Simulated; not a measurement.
# Hg2Cr4O8, PBE: a self-consistent calculation at fixed positions

Program: an electronic-structure code (development build), plane waves with its own PAW datasets. The cell is strained, with displaced atoms. It was generated, and needn't be a real material.

## Input

Lengths are in Å, energies in eV and positions fractional. Keys for the starting density, mixing and convergence are left out.

```yaml
crystal:
  lattice:
    - [0.018361, 4.202446, 4.294955]
    - [4.139846, -0.055013, 4.368329]
    - [4.063882, 4.199855, 0.020951]
  atoms:
    - { symbol: Hg, position: [0.356246, 0.377615, 0.395488] }
    - { symbol: Hg, position: [0.620733, 0.623895, 0.618749] }
    - { symbol: Cr, position: [0.006303, 0.001836, 0.988438] }
    - { symbol: Cr, position: [0.496241, 0.99559, 0.996409] }
    - { symbol: Cr, position: [0.003024, 0.996746, 0.501681] }
    - { symbol: Cr, position: [0.987594, 0.493069, 0.014705] }
    - { symbol: O, position: [0.220481, 0.229179, 0.248619] }
    - { symbol: O, position: [0.188166, 0.759497, 0.762221] }
    - { symbol: O, position: [0.22824, 0.214701, 0.806303] }
    - { symbol: O, position: [0.753242, 0.201693, 0.759673] }
    - { symbol: O, position: [0.814347, 0.216607, 0.231524] }
    - { symbol: O, position: [0.774403, 0.76793, 0.76609] }
    - { symbol: O, position: [0.229038, 0.817553, 0.228116] }
    - { symbol: O, position: [0.782911, 0.773005, 0.164407] }
kpoints:
  mp_grid: { grid: [4, 4, 4], shift: [0.0, 0.5, 0.5] }
magnetization:
  spin_polarized: false
scf:
  occupations: { method: fermi_dirac }
  lower_state_search: "off"
hamiltonian:
  pseudopotentials: { kind: paw }
  xc: pbe
basis:
  ecutwfc: 420
```

## Result

- Free energy: -45671.6351 eV per cell, -3262.2597 eV per atom (its zero depends on the PAW datasets)
- Energy extrapolated to zero smearing: -45671.2801 eV per cell
- Valence electrons: 144
- k-points at the start of the run: 32
- Spin: not polarised

Electrons near each atom are the smooth valence density's integral over a sphere (radii in Å: Hg 1.40, Cr 1.40, O 0.95). The spheres may overlap, only waves up to 11 Å⁻¹ are summed, and the values aren't ionic charges.

| Atom | Electrons |
|---|---|
| Hg 1 | 18.87 |
| Hg 2 | 18.81 |
| Cr 3 | 14.51 |
| Cr 4 | 14.47 |
| Cr 5 | 14.74 |
| Cr 6 | 14.45 |
| O 7 | 5.76 |
| O 8 | 5.78 |
| O 9 | 5.82 |
| O 10 | 5.76 |
| O 11 | 5.77 |
| O 12 | 5.76 |
| O 13 | 5.78 |
| O 14 | 5.80 |

Long-wave Fourier components of the smooth valence density, as its integral over the cell times exp(-iG·r), in electrons:

| h k l | d, Å | Re | Im |
|---|---|---|---|
| 0 1 0 | 4.941 | 8.43 | -0.01 |
| 1 1 1 | 4.856 | -9.73 | -0.57 |
| 1 0 0 | 4.829 | 9.87 | -1.65 |
| 0 0 1 | 4.822 | 5.55 | 1.73 |
| 1 1 0 | 4.320 | -0.67 | -2.21 |
| 1 0 1 | 4.228 | 0.78 | 0.08 |
| 0 1 1 | 4.092 | 2.56 | 2.00 |
| 0 1 -1 | 3.040 | 27.9 | 0.85 |
| 1 2 1 | 3.004 | -27.0 | -3.65 |
| 2 1 1 | 3.004 | -27.2 | -3.12 |
| 1 -1 0 | 2.961 | 26.7 | 0.12 |
| 1 0 -1 | 2.938 | 26.7 | 5.25 |
| 1 1 2 | 2.920 | -26.1 | 0.21 |
| 1 2 0 | 2.615 | 29.2 | 0.59 |

This state isn't known to be the ground state.
